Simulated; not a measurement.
# Pt2Ge2La, PBE: a self-consistent calculation at fixed positions

Program: an electronic-structure code (development build), plane waves with its own PAW datasets. The cell is a known structure type with other elements put in, at an estimated volume. It was generated, and needn't be a real material.

## Input

Lengths are in Å, energies in eV and positions fractional. Keys for the starting density, mixing and convergence are left out.

```yaml
crystal:
  lattice:
    - [0.0, 4.278745, 0.0]
    - [4.278745, 0.0, 0.0]
    - [2.139373, 2.139373, -5.120109]
  atoms:
    - { symbol: Pt, position: [0.75, 0.25, 0.5] }
    - { symbol: Pt, position: [0.25, 0.75, 0.5] }
    - { symbol: Ge, position: [0.37, 0.37, 0.26] }
    - { symbol: Ge, position: [0.63, 0.63, 0.74] }
    - { symbol: La, position: [0.0, 0.0, 0.0] }
kpoints:
  mp_grid: { grid: [5, 5, 4], shift: [0.0, 0.0, 0.5] }
magnetization:
  spin_polarized: false
scf:
  occupations: { method: fermi_dirac }
  lower_state_search: "off"
hamiltonian:
  pseudopotentials: { kind: paw }
  xc: pbe
basis:
  ecutwfc: 420
```

## Result

- Free energy: -39890.1490 eV per cell, -7978.0298 eV per atom (its zero depends on the PAW datasets)
- Energy extrapolated to zero smearing: -39890.0986 eV per cell
- Valence electrons: 75
- k-points at the start of the run: 30
- Spin: not polarised

Electrons near each atom are the smooth valence density's integral over a sphere (radii in Å: Pt 1.40, Ge 1.40, La 1.40). The spheres may overlap, only waves up to 11 Å⁻¹ are summed, and the values aren't ionic charges.

| Atom | Electrons |
|---|---|
| Pt 1 | 17.23 |
| Pt 2 | 17.23 |
| Ge 3 | 13.41 |
| Ge 4 | 13.41 |
| La 5 | 8.22 |

Long-wave Fourier components of the smooth valence density, as its integral over the cell times exp(-iG·r), in electrons:

| h k l | d, Å | Re | Im |
|---|---|---|---|
| 0 0 1 | 5.120 | -24.0 | 0.00 |
| 0 1 0 | 3.948 | -9.26 | 0.00 |
| 0 1 1 | 3.948 | -9.26 | 0.00 |
| 1 0 0 | 3.948 | -9.26 | 0.00 |
| 1 0 1 | 3.948 | -9.26 | 0.00 |
| 1 1 1 | 3.026 | 1.45 | 0.00 |
| 1 -1 0 | 3.026 | 1.45 | 0.00 |
| 0 1 -1 | 2.668 | 17.0 | 0.00 |
| 1 0 2 | 2.668 | 17.0 | 0.00 |
| 1 0 -1 | 2.668 | 17.0 | 0.00 |
| 0 1 2 | 2.668 | 17.0 | 0.00 |
| 1 1 0 | 2.605 | 20.6 | 0.00 |
| 1 1 2 | 2.605 | 20.6 | 0.00 |
| 1 -1 1 | 2.605 | 20.6 | 0.00 |

This state isn't known to be the ground state.
